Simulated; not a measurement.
# K2SnF6, revPBE: a self-consistent calculation at fixed positions

Program: an electronic-structure code (development build), plane waves with its own PAW datasets. The cell is a known structure type with other elements put in, then strained and with its atoms displaced. It was generated, and needn't be a real material.

## Input

Lengths are in Å, energies in eV and positions fractional. Keys for the starting density, mixing and convergence are left out.

```yaml
crystal:
  lattice:
    - [2.894226, 4.939126, -0.028538]
    - [-2.751735, 4.856859, -0.038147]
    - [0.00795, -0.031855, 4.597416]
  atoms:
    - { symbol: K, position: [0.335564, 0.311302, 0.675179] }
    - { symbol: K, position: [0.666996, 0.64568, 0.276048] }
    - { symbol: Sn, position: [0.015111, 0.000794, 0.974588] }
    - { symbol: F, position: [0.144477, 0.719498, 0.241606] }
    - { symbol: F, position: [0.140467, 0.143923, 0.23221] }
    - { symbol: F, position: [0.711205, 0.133678, 0.212006] }
    - { symbol: F, position: [0.832187, 0.295452, 0.799776] }
    - { symbol: F, position: [0.269227, 0.869148, 0.790498] }
    - { symbol: F, position: [0.848831, 0.855799, 0.78316] }
kpoints:
  mp_grid: { grid: [4, 4, 4], shift: [0.0, 0.0, 0.0] }
magnetization:
  spin_polarized: false
scf:
  occupations: { method: fermi_dirac, width: 0.0143 }
  lower_state_search: "off"
hamiltonian:
  pseudopotentials: { kind: paw }
  xc: revpbe
basis:
  ecutwfc: 420
```

## Result

- Free energy: -13968.6353 eV per cell, -1552.0706 eV per atom (its zero depends on the PAW datasets)
- Energy extrapolated to zero smearing: -13968.6353 eV per cell
- Valence electrons: 74
- k-points at the start of the run: 36
- Spin: not polarised

Electrons near each atom are the smooth valence density's integral over a sphere (radii in Å: K 1.40, Sn 1.40, F 0.96). The spheres may overlap, only waves up to 11 Å⁻¹ are summed, and the values aren't ionic charges.

| Atom | Electrons |
|---|---|
| K 1 | 7.83 |
| K 2 | 7.83 |
| Sn 3 | 17.02 |
| F 4 | 6.85 |
| F 5 | 6.91 |
| F 6 | 6.84 |
| F 7 | 7.00 |
| F 8 | 7.21 |
| F 9 | 6.91 |

Long-wave Fourier components of the smooth valence density, as its integral over the cell times exp(-iG·r), in electrons:

| h k l | d, Å | Re | Im |
|---|---|---|---|
| 1 0 0 | 4.953 | 16.6 | -0.24 |
| 1 1 0 | 4.896 | 17.3 | -1.29 |
| 0 1 0 | 4.830 | 17.6 | -0.91 |
| 0 0 1 | 4.597 | 13.7 | 0.44 |
| 1 0 -1 | 3.376 | 10.4 | 1.17 |
| 1 1 -1 | 3.375 | 15.8 | -3.14 |
| 1 0 1 | 3.363 | 13.7 | 3.32 |
| 0 1 -1 | 3.346 | 10.1 | -1.78 |
| 1 1 1 | 3.329 | 10.5 | -1.95 |
| 0 1 1 | 3.313 | 15.0 | 3.00 |
| 2 1 0 | 2.862 | 8.37 | -1.07 |
| 1 -1 0 | 2.822 | 8.75 | -3.56 |
| 1 2 0 | 2.791 | 8.25 | 1.96 |
| 2 0 0 | 2.476 | -12.7 | -3.06 |

This state isn't known to be the ground state.
